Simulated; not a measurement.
# Yb4Ru4, PBE: a self-consistent calculation at fixed positions

Program: an electronic-structure code (development build), plane waves with its own PAW datasets. The cell is a known structure type with other elements put in, at an estimated volume. It was generated, and needn't be a real material.

## Input

Lengths are in Å, energies in eV and positions fractional. Keys for the starting density, mixing and convergence are left out.

```yaml
crystal:
  lattice:
    - [6.86409064, 0.0, 0.0]
    - [0.0, 4.04323128, 0.0]
    - [0.0, 0.0, 5.98022168]
  atoms:
    - { symbol: Yb, position: [0.167, 0.25, 0.1469] }
    - { symbol: Yb, position: [0.333, 0.75, 0.6469] }
    - { symbol: Yb, position: [0.667, 0.25, 0.3531] }
    - { symbol: Yb, position: [0.833, 0.75, 0.8531] }
    - { symbol: Ru, position: [0.0413, 0.25, 0.6034] }
    - { symbol: Ru, position: [0.4587, 0.75, 0.1034] }
    - { symbol: Ru, position: [0.5413, 0.25, 0.8966] }
    - { symbol: Ru, position: [0.9587, 0.75, 0.3966] }
kpoints:
  mp_grid: { grid: [3, 5, 3], shift: [0.0, 0.0, 0.5] }
magnetization:
  spin_polarized: true
scf:
  occupations: { method: fermi_dirac, width: 0.1025 }
hamiltonian:
  pseudopotentials: { kind: paw }
  xc: pbe
basis:
  ecutwfc: 420
```

## Result

- Free energy: -78693.7854 eV per cell, -9836.7232 eV per atom (its zero depends on the PAW datasets)
- Energy extrapolated to zero smearing: -78693.4491 eV per cell
- Valence electrons: 160
- k-points at the start of the run: 12
- Spin: collinear, with every site's spin moment under 0.01 μB

Electrons near each atom are the smooth valence density's integral over a sphere (radii in Å: Yb 1.40, Ru 1.40). The spheres may overlap, only waves up to 11 Å⁻¹ are summed, and the values aren't ionic charges.

| Atom | Electrons |
|---|---|
| Yb 1 | 22.18 |
| Yb 2 | 22.18 |
| Yb 3 | 22.18 |
| Yb 4 | 22.18 |
| Ru 5 | 15.34 |
| Ru 6 | 15.34 |
| Ru 7 | 15.34 |
| Ru 8 | 15.34 |

Long-wave Fourier components of the smooth valence density, as its integral over the cell times exp(-iG·r), in electrons:

| h k l | d, Å | Re | Im |
|---|---|---|---|
| 1 0 1 | 4.509 | -15.3 | 0.00 |
| 1 0 -1 | 4.509 | -15.3 | 0.00 |
| 2 0 0 | 3.432 | 1.76 | 0.00 |
| 0 1 1 | 3.349 | -29.9 | 0.00 |
| 0 1 -1 | 3.349 | 29.9 | 0.00 |
| 1 1 1 | 3.010 | -26.5 | 0.00 |
| 1 1 -1 | 3.010 | -26.5 | 0.00 |
| 1 -1 1 | 3.010 | 26.5 | 0.00 |
| 1 -1 -1 | 3.010 | 26.5 | 0.00 |
| 0 0 2 | 2.990 | -7.42 | 0.00 |
| 2 0 1 | 2.977 | -33.8 | 0.00 |
| 2 0 -1 | 2.977 | 33.8 | 0.00 |
| 1 0 2 | 2.741 | -60.5 | 0.00 |
| 1 0 -2 | 2.741 | 60.5 | 0.00 |

This state isn't known to be the ground state.
